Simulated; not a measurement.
# Rh2Ge6, a composed functional: a self-consistent calculation at fixed positions

Program: an electronic-structure code (development build), plane waves with its own PAW datasets. The cell is a known structure type with other elements put in, then strained and with its atoms displaced. It was generated, and needn't be a real material.

## Input

Lengths are in Å, energies in eV and positions fractional. Keys for the starting density, mixing and convergence are left out.

```yaml
crystal:
  lattice:
    - [3.054684, 0.003941, -0.010079]
    - [1.521718, -4.478383, 0.012725]
    - [0.026543, 0.032783, -8.188096]
  atoms:
    - { symbol: Rh, position: [0.216824, 0.534463, 0.630133] }
    - { symbol: Rh, position: [0.754796, 0.483876, 0.136788] }
    - { symbol: Ge, position: [0.627195, 0.738843, 0.418491] }
    - { symbol: Ge, position: [0.359721, 0.268673, 0.923202] }
    - { symbol: Ge, position: [0.958989, 0.099181, 0.640052] }
    - { symbol: Ge, position: [0.04228, 0.894555, 0.135028] }
    - { symbol: Ge, position: [0.653354, 0.734692, 0.83532] }
    - { symbol: Ge, position: [0.364177, 0.273615, 0.341352] }
kpoints:
  mp_grid: { grid: [6, 4, 3], shift: [0.5, 0.5, 0.5] }
magnetization:
  spin_polarized: false
scf:
  occupations: { method: fermi_dirac }
  lower_state_search: "off"
hamiltonian:
  pseudopotentials: { kind: paw }
  xc: { exchange: { slater: 0.41, pbe: 0.59 }, correlation: pbesol }
basis:
  ecutwfc: 420
```

## Result

- Free energy: -38201.7183 eV per cell, -4775.2148 eV per atom (its zero depends on the PAW datasets)
- Energy extrapolated to zero smearing: -38201.6423 eV per cell
- Valence electrons: 118
- k-points at the start of the run: 36
- Spin: not polarised

Electrons near each atom are the smooth valence density's integral over a sphere (radii in Å: Rh 1.40, Ge 1.40). The spheres may overlap, only waves up to 11 Å⁻¹ are summed, and the values aren't ionic charges.

| Atom | Electrons |
|---|---|
| Rh 1 | 16.87 |
| Rh 2 | 16.86 |
| Ge 3 | 13.31 |
| Ge 4 | 13.24 |
| Ge 5 | 13.18 |
| Ge 6 | 13.23 |
| Ge 7 | 13.36 |
| Ge 8 | 13.33 |

Long-wave Fourier components of the smooth valence density, as its integral over the cell times exp(-iG·r), in electrons:

| h k l | d, Å | Re | Im |
|---|---|---|---|
| 0 0 1 | 8.188 | -0.41 | -0.25 |
| 0 1 0 | 4.480 | -13.4 | 2.05 |
| 0 0 2 | 4.094 | -4.06 | -9.34 |
| 0 1 -1 | 3.943 | 1.22 | -3.05 |
| 0 1 1 | 3.917 | -0.90 | -0.76 |
| 0 1 -2 | 3.034 | -1.67 | -3.11 |
| 0 1 2 | 3.010 | 1.41 | 1.45 |
| 1 0 0 | 2.893 | -3.51 | 0.28 |
| 1 1 0 | 2.889 | -7.86 | 1.16 |
| 1 0 1 | 2.736 | 5.18 | 8.07 |
| 0 0 3 | 2.729 | 0.42 | -0.82 |
| 1 1 1 | 2.728 | -5.05 | -4.96 |
| 1 1 -1 | 2.721 | 4.85 | -2.56 |
| 1 0 -1 | 2.721 | -5.14 | 3.10 |

This state isn't known to be the ground state.
